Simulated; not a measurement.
# MgCe, r2SCAN +U: a self-consistent calculation at fixed positions

Program: an electronic-structure code (development build), plane waves with its own PAW datasets. The cell matches entry 9008818 of the Crystallography Open Database, at 0.978 times its volume per atom.

## Input

Lengths are in Å, energies in eV and positions fractional. Keys for the starting density, mixing and convergence are left out.

```yaml
crystal:
  lattice:
    - [3.869596, 0.0, 0.0]
    - [0.0, 3.869596, 0.0]
    - [0.0, 0.0, 3.869596]
  atoms:
    - { symbol: Mg, position: [0.0, 0.0, 0.0] }
    - { symbol: Ce, position: [0.5, 0.5, 0.5] }
kpoints:
  mp_grid: { grid: [5, 5, 5], shift: [0.5, 0.5, 0.5] }
magnetization:
  spin_polarized: false
scf:
  occupations: { method: fermi_dirac }
hamiltonian:
  pseudopotentials: { kind: paw }
  xc: r2scan
  hubbard:
    projectors: all-electron-ortho-atomic
    sites: [{ species: Ce, l: f, u_eff: 6.6 }]
basis:
  ecutwfc: 500
```

## Result

- Free energy: -8513.8264 eV per cell, -4256.9132 eV per atom (its zero depends on the PAW datasets)
- Energy extrapolated to zero smearing: -8513.7486 eV per cell
- Valence electrons: 22
- k-points at the start of the run: 63 (the crystal's symmetry wasn't imposed)
- Spin: not polarised

Electrons near each atom are the smooth valence density's integral over a sphere (radii in Å: Mg 1.40, Ce 1.40). The spheres may overlap, only waves up to 11 Å⁻¹ are summed, and the values aren't ionic charges.

| Atom | Electrons |
|---|---|
| Mg 1 | 8.94 |
| Ce 2 | 9.24 |

Eigenvalues of the Hubbard occupation matrices (for one spin):

- Ce 2 4f: 0.00 0.00 0.00 0.00 0.00 0.00 0.41

Long-wave Fourier components of the smooth valence density, as its integral over the cell times exp(-iG·r), in electrons:

| h k l | d, Å | Re | Im |
|---|---|---|---|
| 0 0 1 | 3.870 | 1.51 | 0.00 |
| 0 1 0 | 3.870 | 1.49 | 0.00 |
| 1 0 0 | 3.870 | 1.49 | 0.00 |
| 0 1 1 | 2.736 | 10.5 | 0.00 |
| 0 1 -1 | 2.736 | 10.5 | 0.00 |
| 1 0 1 | 2.736 | 10.5 | 0.00 |
| 1 0 -1 | 2.736 | 10.5 | 0.00 |
| 1 1 0 | 2.736 | 10.5 | 0.00 |
| 1 -1 0 | 2.736 | 10.5 | 0.00 |
| 1 1 1 | 2.234 | 3.79 | 0.00 |
| 1 1 -1 | 2.234 | 3.79 | 0.00 |
| 1 -1 1 | 2.234 | 3.79 | 0.00 |
| 1 -1 -1 | 2.234 | 3.79 | 0.00 |
| 0 0 2 | 1.935 | 6.96 | 0.00 |

This state isn't known to be the ground state.
